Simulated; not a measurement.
# O10La3Re2, r2SCAN: a self-consistent calculation at fixed positions

Program: an electronic-structure code (development build), plane waves with its own PAW datasets. The cell matches entry 1530887 of the Crystallography Open Database, at 0.997 times its volume per atom.

## Input

Lengths are in Å, energies in eV and positions fractional. Keys for the starting density, mixing and convergence are left out.

```yaml
crystal:
  lattice:
    - [3.946288, 3.928806, 0.0]
    - [3.946288, -3.928806, 0.0]
    - [3.053101, 0.0, -6.418249]
  atoms:
    - { symbol: O, position: [0.6754, 0.6754, 0.5267] }
    - { symbol: O, position: [0.3246, 0.3246, 0.4733] }
    - { symbol: O, position: [0.9037, 0.9037, 0.7189] }
    - { symbol: O, position: [0.0963, 0.0963, 0.2811] }
    - { symbol: La, position: [0.25651, 0.74349, 0.5] }
    - { symbol: La, position: [0.74349, 0.25651, 0.5] }
    - { symbol: O, position: [0.4013, 0.8717, 0.7878] }
    - { symbol: O, position: [0.1283, 0.5987, 0.2122] }
    - { symbol: O, position: [0.5987, 0.1283, 0.2122] }
    - { symbol: O, position: [0.8717, 0.4013, 0.7878] }
    - { symbol: La, position: [0.0, 0.0, 0.0] }
    - { symbol: Re, position: [0.63546, 0.63546, 0.82572] }
    - { symbol: Re, position: [0.36454, 0.36454, 0.17428] }
    - { symbol: O, position: [0.6455, 0.6455, 0.0978] }
    - { symbol: O, position: [0.3545, 0.3545, 0.9022] }
kpoints:
  mp_grid: { grid: [4, 4, 3], shift: [0.0, 0.0, 0.5] }
magnetization:
  spin_polarized: false
scf:
  occupations: { method: gaussian, width: 0.0183 }
  lower_state_search: "off"
hamiltonian:
  pseudopotentials: { kind: paw }
  xc: r2scan
basis:
  ecutwfc: 500
```

## Result

- Free energy: -46258.2003 eV per cell, -3083.8800 eV per atom (its zero depends on the PAW datasets)
- Energy extrapolated to zero smearing: -46258.1993 eV per cell
- Valence electrons: 123
- k-points at the start of the run: 17
- Spin: not polarised

Electrons near each atom are the smooth valence density's integral over a sphere (radii in Å: O 0.95, La 1.40, Re 1.40). The spheres may overlap, only waves up to 11 Å⁻¹ are summed, and the values aren't ionic charges.

| Atom | Electrons |
|---|---|
| O 1 | 5.76 |
| O 2 | 5.76 |
| O 3 | 5.83 |
| O 4 | 5.83 |
| La 5 | 8.16 |
| La 6 | 8.16 |
| O 7 | 5.77 |
| O 8 | 5.77 |
| O 9 | 5.77 |
| O 10 | 5.77 |
| La 11 | 8.13 |
| Re 12 | 14.76 |
| Re 13 | 14.76 |
| O 14 | 5.76 |
| O 15 | 5.76 |

Long-wave Fourier components of the smooth valence density, as its integral over the cell times exp(-iG·r), in electrons:

| h k l | d, Å | Re | Im |
|---|---|---|---|
| 0 0 1 | 6.418 | 4.33 | 0.00 |
| 0 1 0 | 5.279 | -12.7 | 0.00 |
| 1 0 0 | 5.279 | -12.7 | 0.00 |
| 0 1 1 | 4.916 | -21.4 | 0.00 |
| 1 0 1 | 4.916 | -21.4 | 0.00 |
| 1 -1 0 | 3.929 | 25.2 | 0.00 |
| 1 1 1 | 3.909 | 19.2 | 0.00 |
| 1 1 0 | 3.564 | 5.41 | 0.00 |
| 0 1 -1 | 3.559 | 13.8 | 0.00 |
| 1 0 -1 | 3.559 | 13.8 | 0.00 |
| 1 -1 1 | 3.351 | 14.2 | 0.00 |
| 1 -1 -1 | 3.351 | 14.2 | 0.00 |
| 0 1 2 | 3.237 | -0.89 | 0.00 |
| 1 0 2 | 3.237 | -0.89 | 0.00 |

This state isn't known to be the ground state.
